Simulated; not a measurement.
# SmNi2Si2, r2SCAN: a self-consistent calculation at fixed positions

Program: an electronic-structure code (development build), plane waves with its own PAW datasets. The cell is strained, with displaced atoms. It was generated, and needn't be a real material.

## Input

Lengths are in Å, energies in eV and positions fractional. Keys for the starting density, mixing and convergence are left out.

```yaml
crystal:
  lattice:
    - [0.002753, 4.011795, -0.047933]
    - [4.059718, 0.002753, -0.013292]
    - [2.047159, 2.064699, -4.890587]
  atoms:
    - { symbol: Sm, position: [0.032264, 0.028858, 0.990943] }
    - { symbol: Ni, position: [0.767084, 0.256472, 0.498586] }
    - { symbol: Ni, position: [0.266611, 0.75749, 0.503266] }
    - { symbol: Si, position: [0.366089, 0.369054, 0.284362] }
    - { symbol: Si, position: [0.653047, 0.603704, 0.732272] }
kpoints:
  mp_grid: { grid: [5, 5, 4], shift: [0.0, 0.5, 0.0] }
magnetization:
  spin_polarized: false
scf:
  occupations: { method: fermi_dirac, width: 0.0124 }
  lower_state_search: standard
hamiltonian:
  pseudopotentials: { kind: paw }
  xc: r2scan
basis:
  ecutwfc: 500
```

## Result

- Free energy: -21225.4370 eV per cell, -4245.0874 eV per atom (its zero depends on the PAW datasets)
- Energy extrapolated to zero smearing: -21225.4351 eV per cell
- Valence electrons: 60
- k-points at the start of the run: 51
- Spin: not polarised

Electrons near each atom are the smooth valence density's integral over a sphere (radii in Å: Sm 1.40, Ni 1.38, Si 1.40). The spheres may overlap, only waves up to 11 Å⁻¹ are summed, and the values aren't ionic charges.

| Atom | Electrons |
|---|---|
| Sm 1 | 13.70 |
| Ni 2 | 18.01 |
| Ni 3 | 17.98 |
| Si 4 | 3.71 |
| Si 5 | 3.70 |

Long-wave Fourier components of the smooth valence density, as its integral over the cell times exp(-iG·r), in electrons:

| h k l | d, Å | Re | Im |
|---|---|---|---|
| 0 0 1 | 4.859 | -20.7 | 0.93 |
| 0 1 1 | 3.755 | 7.92 | -1.36 |
| 1 0 1 | 3.739 | 8.33 | -1.30 |
| 0 1 0 | 3.737 | 7.72 | -2.14 |
| 1 0 0 | 3.677 | 8.00 | -1.96 |
| 1 1 1 | 2.855 | -16.8 | 1.48 |
| 1 -1 0 | 2.852 | -16.6 | 1.20 |
| 1 0 2 | 2.550 | 7.51 | -0.73 |
| 0 1 2 | 2.540 | 9.08 | -0.55 |
| 0 1 -1 | 2.524 | 8.11 | -1.56 |
| 1 0 -1 | 2.491 | 7.31 | -1.77 |
| 1 1 2 | 2.485 | 30.7 | -5.81 |
| 1 -1 1 | 2.473 | 31.4 | -1.41 |
| 1 -1 -1 | 2.446 | 30.8 | -1.86 |

This state isn't known to be the ground state.
